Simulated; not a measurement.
# As2Cl6, PBE: a self-consistent calculation at fixed positions

Program: an electronic-structure code (development build), plane waves with its own PAW datasets. The cell is a known structure type with other elements put in, at an estimated volume. It was generated, and needn't be a real material.

## Input

Lengths are in Å, energies in eV and positions fractional. Keys for the starting density, mixing and convergence are left out.

```yaml
crystal:
  lattice:
    - [5.325524, 0.0, 0.0]
    - [-2.662762, 4.612042, 0.0]
    - [0.0, 0.0, 9.401309]
  atoms:
    - { symbol: As, position: [0.3333, 0.6667, 0.25] }
    - { symbol: As, position: [0.6666, 0.3333, 0.75] }
    - { symbol: Cl, position: [0.0, 0.0, 0.25] }
    - { symbol: Cl, position: [0.0, 0.0, 0.75] }
    - { symbol: Cl, position: [0.3333, 0.6667, 0.583] }
    - { symbol: Cl, position: [0.6666, 0.3333, 0.083] }
    - { symbol: Cl, position: [0.3333, 0.6667, 0.917] }
    - { symbol: Cl, position: [0.6667, 0.3334, 0.417] }
kpoints:
  mp_grid: { grid: [4, 4, 2], shift: [0.0, 0.0, 0.0] }
magnetization:
  spin_polarized: false
scf:
  occupations: { method: fermi_dirac }
  lower_state_search: "off"
hamiltonian:
  pseudopotentials: { kind: paw }
  xc: pbe
basis:
  ecutwfc: 420
```

## Result

- Free energy: -16186.6056 eV per cell, -2023.3257 eV per atom (its zero depends on the PAW datasets)
- Energy extrapolated to zero smearing: -16186.5676 eV per cell
- Valence electrons: 72
- k-points at the start of the run: 20
- Spin: not polarised

Electrons near each atom are the smooth valence density's integral over a sphere (radii in Å: As 1.40, Cl 1.28). The spheres may overlap, only waves up to 11 Å⁻¹ are summed, and the values aren't ionic charges.

| Atom | Electrons |
|---|---|
| As 1 | 13.01 |
| As 2 | 13.01 |
| Cl 3 | 5.97 |
| Cl 4 | 5.97 |
| Cl 5 | 5.99 |
| Cl 6 | 5.99 |
| Cl 7 | 5.99 |
| Cl 8 | 5.99 |

Long-wave Fourier components of the smooth valence density, as its integral over the cell times exp(-iG·r), in electrons:

| h k l | d, Å | Re | Im |
|---|---|---|---|
| 0 0 2 | 4.701 | -23.7 | 0.00 |
| 0 1 0 | 4.612 | -11.9 | 0.00 |
| 1 0 0 | 4.612 | -11.9 | -0.01 |
| 1 -1 0 | 4.612 | -11.9 | -0.01 |
| 0 1 1 | 4.141 | 11.5 | 0.00 |
| 0 1 -1 | 4.141 | -11.5 | 0.00 |
| 1 0 1 | 4.141 | -11.5 | -0.01 |
| 1 0 -1 | 4.141 | 11.5 | 0.00 |
| 1 -1 1 | 4.141 | 11.5 | 0.00 |
| 1 -1 -1 | 4.141 | -11.5 | 0.00 |
| 0 1 2 | 3.292 | -1.39 | 0.00 |
| 0 1 -2 | 3.292 | -1.39 | 0.00 |
| 1 0 2 | 3.292 | -1.39 | 0.00 |
| 1 0 -2 | 3.292 | -1.38 | 0.00 |

This state isn't known to be the ground state.
